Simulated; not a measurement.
# Cu2O6V2, LDA: a self-consistent calculation at fixed positions

Program: an electronic-structure code (development build), plane waves with its own PAW datasets. The cell is strained, with displaced atoms. It was generated, and needn't be a real material.

## Input

Lengths are in Å, energies in eV and positions fractional. Keys for the starting density, mixing and convergence are left out.

```yaml
crystal:
  lattice:
    - [2.524833, 4.403198, 0.008768]
    - [-2.587852, 4.439581, -0.009786]
    - [0.038547, -2.948148, 4.828138]
  atoms:
    - { symbol: Cu, position: [0.130982, 0.129711, 0.457384] }
    - { symbol: Cu, position: [0.829306, 0.864886, 0.576997] }
    - { symbol: O, position: [0.475651, 0.691024, 0.234417] }
    - { symbol: O, position: [0.046917, 0.458209, 0.21248] }
    - { symbol: O, position: [0.73634, 0.073445, 0.226582] }
    - { symbol: O, position: [0.565113, 0.265551, 0.749099] }
    - { symbol: O, position: [0.941874, 0.544973, 0.755691] }
    - { symbol: O, position: [0.297853, 0.907006, 0.784428] }
    - { symbol: V, position: [0.356154, 0.356631, 0.029393] }
    - { symbol: V, position: [0.673976, 0.618729, 0.949706] }
kpoints:
  mp_grid: { grid: [4, 4, 4], shift: [0.0, 0.5, 0.0] }
magnetization:
  spin_polarized: false
scf:
  occupations: { method: fermi_dirac }
  lower_state_search: "off"
hamiltonian:
  pseudopotentials: { kind: paw }
  xc: lda
basis:
  ecutwfc: 420
```

## Result

- Free energy: -22164.5523 eV per cell, -2216.4552 eV per atom (its zero depends on the PAW datasets)
- Energy extrapolated to zero smearing: -22164.5159 eV per cell
- Valence electrons: 100
- k-points at the start of the run: 32
- Spin: not polarised

Electrons near each atom are the smooth valence density's integral over a sphere (radii in Å: Cu 1.40, O 0.95, V 1.40). The spheres may overlap, only waves up to 11 Å⁻¹ are summed, and the values aren't ionic charges.

| Atom | Electrons |
|---|---|
| Cu 1 | 18.52 |
| Cu 2 | 18.65 |
| O 3 | 5.63 |
| O 4 | 5.59 |
| O 5 | 5.57 |
| O 6 | 5.66 |
| O 7 | 5.65 |
| O 8 | 5.59 |
| V 9 | 13.00 |
| V 10 | 13.32 |

Long-wave Fourier components of the smooth valence density, as its integral over the cell times exp(-iG·r), in electrons:

| h k l | d, Å | Re | Im |
|---|---|---|---|
| 0 0 1 | 4.828 | -7.00 | 4.78 |
| 0 1 0 | 4.249 | 5.13 | -0.35 |
| 1 1 -1 | 4.229 | 6.09 | 5.07 |
| 1 0 0 | 4.216 | 6.16 | 5.20 |
| 0 1 -1 | 3.804 | -22.0 | -1.87 |
| 1 1 0 | 3.773 | -12.9 | -1.21 |
| 1 0 -1 | 3.749 | -16.5 | -0.79 |
| 1 0 1 | 2.804 | -31.5 | -1.19 |
| 1 1 -2 | 2.801 | -33.0 | -7.69 |
| 0 1 1 | 2.801 | -36.2 | 1.59 |
| 1 2 -1 | 2.569 | 30.0 | 6.27 |
| 1 -1 0 | 2.556 | 28.6 | 1.11 |
| 2 1 -1 | 2.538 | 27.0 | 8.67 |
| 0 1 -2 | 2.435 | -0.01 | -2.06 |

This state isn't known to be the ground state.
